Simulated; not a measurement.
# IrYb, PBE: a self-consistent calculation at fixed positions

Program: an electronic-structure code (development build), plane waves with its own PAW datasets. The cell is strained, with displaced atoms. It was generated, and needn't be a real material.

## Input

Lengths are in Å, energies in eV and positions fractional. Keys for the starting density, mixing and convergence are left out.

```yaml
crystal:
  lattice:
    - [3.379139, -0.007207, 0.025488]
    - [-0.007207, 3.446474, 0.005094]
    - [0.025488, 0.005094, 3.423608]
  atoms:
    - { symbol: Ir, position: [0.527897, 0.536011, 0.541885], spin: 1, spin_axis: [1.0, 0.0, 0.0] }
    - { symbol: Yb, position: [0.009442, 0.956551, 0.988294], spin: 1, spin_axis: [1.0, 0.0, 0.0] }
kpoints:
  mp_grid: { grid: [5, 5, 5], shift: [0.0, 0.5, 0.5] }
magnetization:
  noncollinear: true
  spin_orbit: false
  spin_spiral: { q: [-0.108, -0.2, 0.222] }
scf:
  occupations: { method: fermi_dirac, width: 0.0208 }
hamiltonian:
  pseudopotentials: { kind: paw }
  xc: pbe
basis:
  ecutwfc: 420
```

## Result

- Free energy: -25730.8642 eV per cell, -12865.4321 eV per atom (its zero depends on the PAW datasets)
- Energy extrapolated to zero smearing: -25730.8591 eV per cell
- Valence electrons: 41
- k-points at the start of the run: 63
- Spin: spinor wavefunctions

Electrons near each atom are the smooth valence density's integral over a sphere (radii in Å: Ir 1.40, Yb 1.40). The spheres may overlap, only waves up to 11 Å⁻¹ are summed, and the values aren't ionic charges. The spin moments are the program's own, under a smooth weight round each atom that overlaps its neighbours', so an atom can show some of a neighbour's spin and they needn't add up to the total. Each is in the spiral's frame at its atom.

| Atom | Electrons | Spin moment (x, y, z), μB |
|---|---|---|
| Ir 1 | 15.91 | 0.06, 0.00, 0.00 |
| Yb 2 | 22.25 | 0.41, 0.00, 0.00 |

Long-wave Fourier components of the smooth valence density, as its integral over the cell times exp(-iG·r), in electrons:

| h k l | d, Å | Re | Im |
|---|---|---|---|
| 0 1 0 | 3.446 | 6.07 | 7.36 |
| 0 0 1 | 3.423 | 6.77 | 4.25 |
| 1 0 0 | 3.379 | 6.51 | 0.92 |
| 0 1 1 | 2.432 | 20.1 | 1.14 |
| 0 1 -1 | 2.425 | 21.6 | 3.08 |
| 1 0 1 | 2.423 | 21.1 | -3.10 |
| 1 -1 0 | 2.418 | 21.0 | -4.19 |
| 1 1 0 | 2.408 | 20.8 | -0.04 |
| 1 0 -1 | 2.387 | 21.4 | -1.18 |
| 1 -1 1 | 1.983 | 5.91 | -1.83 |
| 1 1 1 | 1.981 | 6.90 | 6.73 |
| 1 -1 -1 | 1.967 | 5.49 | -6.27 |
| 1 1 -1 | 1.958 | 6.09 | 2.36 |
| 0 2 0 | 1.723 | 12.1 | 3.29 |

This state isn't known to be the ground state.
